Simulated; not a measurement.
# Sr4Pd4Sn2, PBE: a self-consistent calculation at fixed positions

Program: an electronic-structure code (development build), plane waves with its own PAW datasets. The cell is a known structure type with other elements put in, then strained and with its atoms displaced. It was generated, and needn't be a real material.

## Input

Lengths are in Å, energies in eV and positions fractional. Keys for the starting density, mixing and convergence are left out.

```yaml
crystal:
  lattice:
    - [-5.373788, -0.011147, 3.084109]
    - [5.437216, 0.118581, 3.193409]
    - [0.128765, 8.072643, 3.277256]
  atoms:
    - { symbol: Sr, position: [0.309935, 0.650455, 0.099696] }
    - { symbol: Sr, position: [0.745261, 0.404504, 0.902133] }
    - { symbol: Sr, position: [0.40772, 0.551595, 0.608873] }
    - { symbol: Sr, position: [0.148488, 0.981613, 0.396471] }
    - { symbol: Pd, position: [0.742769, 0.059348, 0.2407] }
    - { symbol: Pd, position: [0.307482, 0.981672, 0.757689] }
    - { symbol: Pd, position: [0.815073, 0.00485, 0.743902] }
    - { symbol: Pd, position: [0.74572, 0.567029, 0.253265] }
    - { symbol: Sn, position: [0.011249, 0.003761, 0.993903] }
    - { symbol: Sn, position: [0.736317, 0.23802, 0.501477] }
kpoints:
  mp_grid: { grid: [4, 4, 3], shift: [0.0, 0.0, 0.5] }
magnetization:
  spin_polarized: false
scf:
  occupations: { method: fermi_dirac }
  lower_state_search: "off"
hamiltonian:
  pseudopotentials: { kind: paw }
  xc: pbe
basis:
  ecutwfc: 420
```

## Result

- Free energy: -54123.7588 eV per cell, -5412.3759 eV per atom (its zero depends on the PAW datasets)
- Energy extrapolated to zero smearing: -54123.7042 eV per cell
- Valence electrons: 140
- k-points at the start of the run: 26
- Spin: not polarised

Electrons near each atom are the smooth valence density's integral over a sphere (radii in Å: Sr 1.40, Pd 1.40, Sn 1.40). The spheres may overlap, only waves up to 11 Å⁻¹ are summed, and the values aren't ionic charges.

| Atom | Electrons |
|---|---|
| Sr 1 | 8.02 |
| Sr 2 | 8.02 |
| Sr 3 | 8.02 |
| Sr 4 | 8.01 |
| Pd 5 | 17.25 |
| Pd 6 | 17.33 |
| Pd 7 | 17.31 |
| Pd 8 | 17.30 |
| Sn 9 | 12.42 |
| Sn 10 | 12.42 |

Long-wave Fourier components of the smooth valence density, as its integral over the cell times exp(-iG·r), in electrons:

| h k l | d, Å | Re | Im |
|---|---|---|---|
| 0 0 1 | 8.014 | 1.30 | 0.75 |
| 1 -1 0 | 5.404 | -0.70 | -0.41 |
| 0 1 1 | 5.246 | 7.48 | 31.2 |
| 1 0 1 | 5.128 | 32.7 | -7.41 |
| 0 1 0 | 5.114 | 33.5 | -4.69 |
| 1 0 0 | 5.074 | 5.30 | 31.8 |
| 1 -1 -1 | 4.530 | 9.41 | 0.79 |
| 1 -1 1 | 4.432 | 7.94 | -0.76 |
| 0 0 2 | 4.007 | -28.9 | -0.32 |
| 0 1 2 | 3.905 | -11.6 | -2.06 |
| 1 0 2 | 3.824 | 2.59 | -9.69 |
| 1 0 -1 | 3.758 | -10.9 | -2.32 |
| 0 1 -1 | 3.746 | -0.37 | -11.2 |
| 1 -1 -2 | 3.256 | -19.6 | -1.69 |

This state isn't known to be the ground state.
